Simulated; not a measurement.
# Bi2Ir2, r2SCAN: a self-consistent calculation at fixed positions

Program: an electronic-structure code (development build), plane waves with its own PAW datasets. The cell is a known structure type with other elements put in, then strained and with its atoms displaced. It was generated, and needn't be a real material.

## Input

Lengths are in Å, energies in eV and positions fractional. Keys for the starting density, mixing and convergence are left out.

```yaml
crystal:
  lattice:
    - [4.007796, -0.121887, -0.025548]
    - [-2.109455, 3.505022, -0.104685]
    - [-0.035612, -0.189059, 5.586998]
  atoms:
    - { symbol: Bi, position: [0.308401, 0.66779, 0.251484] }
    - { symbol: Bi, position: [0.651616, 0.316525, 0.754] }
    - { symbol: Ir, position: [0.016079, 0.009564, 0.008139] }
    - { symbol: Ir, position: [0.015692, 0.998686, 0.509138] }
kpoints:
  mp_grid: { grid: [5, 5, 3], shift: [0.0, 0.0, 0.0] }
magnetization:
  spin_polarized: false
scf:
  occupations: { method: fermi_dirac }
  lower_state_search: "off"
hamiltonian:
  pseudopotentials: { kind: paw }
  xc: r2scan
basis:
  ecutwfc: 500
```

## Result

- Free energy: -48718.0217 eV per cell, -12179.5054 eV per atom (its zero depends on the PAW datasets)
- Energy extrapolated to zero smearing: -48717.9912 eV per cell
- Valence electrons: 64
- k-points at the start of the run: 38
- Spin: not polarised

Electrons near each atom are the smooth valence density's integral over a sphere (radii in Å: Bi 1.40, Ir 1.40). The spheres may overlap, only waves up to 11 Å⁻¹ are summed, and the values aren't ionic charges.

| Atom | Electrons |
|---|---|
| Bi 1 | 13.15 |
| Bi 2 | 13.18 |
| Ir 3 | 16.36 |
| Ir 4 | 16.36 |

Long-wave Fourier components of the smooth valence density, as its integral over the cell times exp(-iG·r), in electrons:

| h k l | d, Å | Re | Im |
|---|---|---|---|
| 0 0 1 | 5.577 | 0.19 | 0.09 |
| 1 -1 0 | 3.554 | 12.5 | -2.54 |
| 0 1 0 | 3.433 | 14.5 | -0.99 |
| 1 0 0 | 3.368 | 13.8 | -3.30 |
| 1 -1 1 | 3.027 | 13.0 | 1.50 |
| 0 1 -1 | 3.017 | -14.2 | -1.71 |
| 1 -1 -1 | 2.969 | -12.8 | -0.58 |
| 1 0 -1 | 2.945 | 13.4 | 1.84 |
| 0 1 1 | 2.838 | 13.1 | -0.18 |
| 1 0 1 | 2.825 | -13.0 | -1.35 |
| 0 0 2 | 2.788 | 4.12 | -1.54 |
| 0 1 -2 | 2.241 | 18.5 | 1.53 |
| 1 -1 2 | 2.217 | 19.6 | -2.26 |
| 1 0 -2 | 2.199 | 18.5 | 0.90 |

This state isn't known to be the ground state.
